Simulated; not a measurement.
# Mg2I2S2, r2SCAN0: a self-consistent calculation at fixed positions

Program: an electronic-structure code (development build), plane waves with its own PAW datasets. The cell is a known structure type with other elements put in, then strained and with its atoms displaced. It was generated, and needn't be a real material.

## Input

Lengths are in Å, energies in eV and positions fractional. Keys for the starting density, mixing and convergence are left out.

```yaml
crystal:
  lattice:
    - [4.754726, -0.039811, 0.021473]
    - [-0.039811, 4.729478, 0.080304]
    - [0.036601, 0.136878, 8.167154]
  atoms:
    - { symbol: Mg, position: [0.041415, 0.028471, 0.98865] }
    - { symbol: Mg, position: [0.50814, 0.552202, 0.991587] }
    - { symbol: I, position: [0.516237, 0.022395, 0.633047] }
    - { symbol: I, position: [0.007233, 0.517967, 0.344408] }
    - { symbol: S, position: [0.501567, 0.977967, 0.18062] }
    - { symbol: S, position: [0.987088, 0.487932, 0.794559] }
kpoints:
  mp_grid: { grid: [2, 2, 1], shift: [0, 0, 0] }
magnetization:
  spin_polarized: false
scf:
  occupations: { method: fermi_dirac }
hamiltonian:
  pseudopotentials: { kind: paw }
  xc: r2scan0
basis:
  ecutwfc: 500
```

## Result

The hybrid ran on the mesh above. Its free energy and density were then corrected to a 4×4×3 mesh, by adding the change that an r2SCAN run showed between the two meshes.

- Free energy: -20721.4742 eV per cell, -3453.5790 eV per atom (its zero depends on the PAW datasets)
- Valence electrons: 66
- k-points at the start of the run: 4
- Spin: not polarised

Electrons near each atom are the smooth valence density's integral over a sphere (radii in Å: Mg 1.40, I 1.40, S 1.32). The spheres may overlap, only waves up to 11 Å⁻¹ are summed, and the values aren't ionic charges.

| Atom | Electrons |
|---|---|
| Mg 1 | 8.62 |
| Mg 2 | 8.63 |
| I 3 | 14.91 |
| I 4 | 14.92 |
| S 5 | 5.12 |
| S 6 | 5.09 |

Long-wave Fourier components of the smooth valence density, as its integral over the cell times exp(-iG·r), in electrons:

| h k l | d, Å | Re | Im |
|---|---|---|---|
| 0 0 1 | 8.163 | 2.87 | 0.07 |
| 1 0 0 | 4.754 | -0.23 | -0.56 |
| 0 1 0 | 4.727 | 0.23 | 1.09 |
| 0 1 1 | 4.152 | 2.74 | 14.2 |
| 1 0 1 | 4.125 | -1.06 | -14.3 |
| 1 0 -1 | 4.091 | 2.08 | 10.2 |
| 0 0 2 | 4.082 | 3.88 | 0.20 |
| 0 1 -1 | 4.032 | -3.70 | -10.7 |
| 1 -1 0 | 3.381 | -14.1 | 0.71 |
| 1 1 0 | 3.324 | -14.3 | -2.41 |
| 1 -1 -1 | 3.143 | 24.6 | 0.65 |
| 0 1 2 | 3.142 | 1.57 | -22.6 |
| 1 1 1 | 3.112 | 23.3 | -6.91 |
| 1 0 2 | 3.111 | -2.10 | 22.1 |

This state isn't known to be the ground state.
